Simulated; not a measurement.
# Rb2CrF6, a composed functional: a self-consistent calculation at fixed positions

Program: an electronic-structure code (development build), plane waves with its own PAW datasets. The cell is a known structure type with other elements put in, at an estimated volume. It was generated, and needn't be a real material.

## Input

Lengths are in Å, energies in eV and positions fractional. Keys for the starting density, mixing and convergence are left out.

```yaml
crystal:
  lattice:
    - [0.0, 4.19261472, 4.19261472]
    - [4.19261472, 0.0, 4.19261472]
    - [4.19261472, 4.19261472, 0.0]
  atoms:
    - { symbol: Rb, position: [0.25, 0.25, 0.25] }
    - { symbol: Rb, position: [0.75, 0.75, 0.75] }
    - { symbol: Cr, position: [0.0, 0.0, 0.0] }
    - { symbol: F, position: [0.795, 0.205, 0.205] }
    - { symbol: F, position: [0.205, 0.795, 0.205] }
    - { symbol: F, position: [0.205, 0.795, 0.795] }
    - { symbol: F, position: [0.795, 0.205, 0.795] }
    - { symbol: F, position: [0.205, 0.205, 0.795] }
    - { symbol: F, position: [0.795, 0.795, 0.205] }
kpoints:
  mp_grid: { grid: [4, 4, 4], shift: [0.0, 0.0, 0.0] }
magnetization:
  spin_polarized: false
scf:
  occupations: { method: fermi_dirac, width: 0.0565 }
  lower_state_search: "off"
hamiltonian:
  pseudopotentials: { kind: paw }
  xc: { exchange: pbe, correlation: pbe }
basis:
  ecutwfc: 420
```

## Result

- Free energy: -14768.5185 eV per cell, -1640.9465 eV per atom (its zero depends on the PAW datasets)
- Energy extrapolated to zero smearing: -14768.4186 eV per cell
- Valence electrons: 74
- k-points at the start of the run: 8
- Spin: not polarised

Electrons near each atom are the smooth valence density's integral over a sphere (radii in Å: Rb 1.40, Cr 1.40, F 0.96). The spheres may overlap, only waves up to 11 Å⁻¹ are summed, and the values aren't ionic charges.

| Atom | Electrons |
|---|---|
| Rb 1 | 7.46 |
| Rb 2 | 7.46 |
| Cr 3 | 17.44 |
| F 4 | 6.79 |
| F 5 | 6.79 |
| F 6 | 6.79 |
| F 7 | 6.79 |
| F 8 | 6.79 |
| F 9 | 6.79 |

Long-wave Fourier components of the smooth valence density, as its integral over the cell times exp(-iG·r), in electrons:

| h k l | d, Å | Re | Im |
|---|---|---|---|
| 0 0 1 | 4.841 | 22.2 | 0.00 |
| 0 1 0 | 4.841 | 22.2 | 0.00 |
| 1 0 0 | 4.841 | 22.2 | 0.00 |
| 1 1 1 | 4.841 | 22.2 | 0.00 |
| 0 1 1 | 4.193 | 13.7 | 0.00 |
| 1 0 1 | 4.193 | 13.7 | 0.00 |
| 1 1 0 | 4.193 | 13.7 | 0.00 |
| 0 1 -1 | 2.965 | 9.83 | 0.00 |
| 1 0 -1 | 2.965 | 9.83 | 0.00 |
| 1 1 2 | 2.965 | 9.83 | 0.00 |
| 1 2 1 | 2.965 | 9.83 | 0.00 |
| 1 -1 0 | 2.965 | 9.83 | 0.00 |
| 2 1 1 | 2.965 | 9.83 | 0.00 |
| 0 1 2 | 2.528 | 6.24 | 0.00 |

This state isn't known to be the ground state.
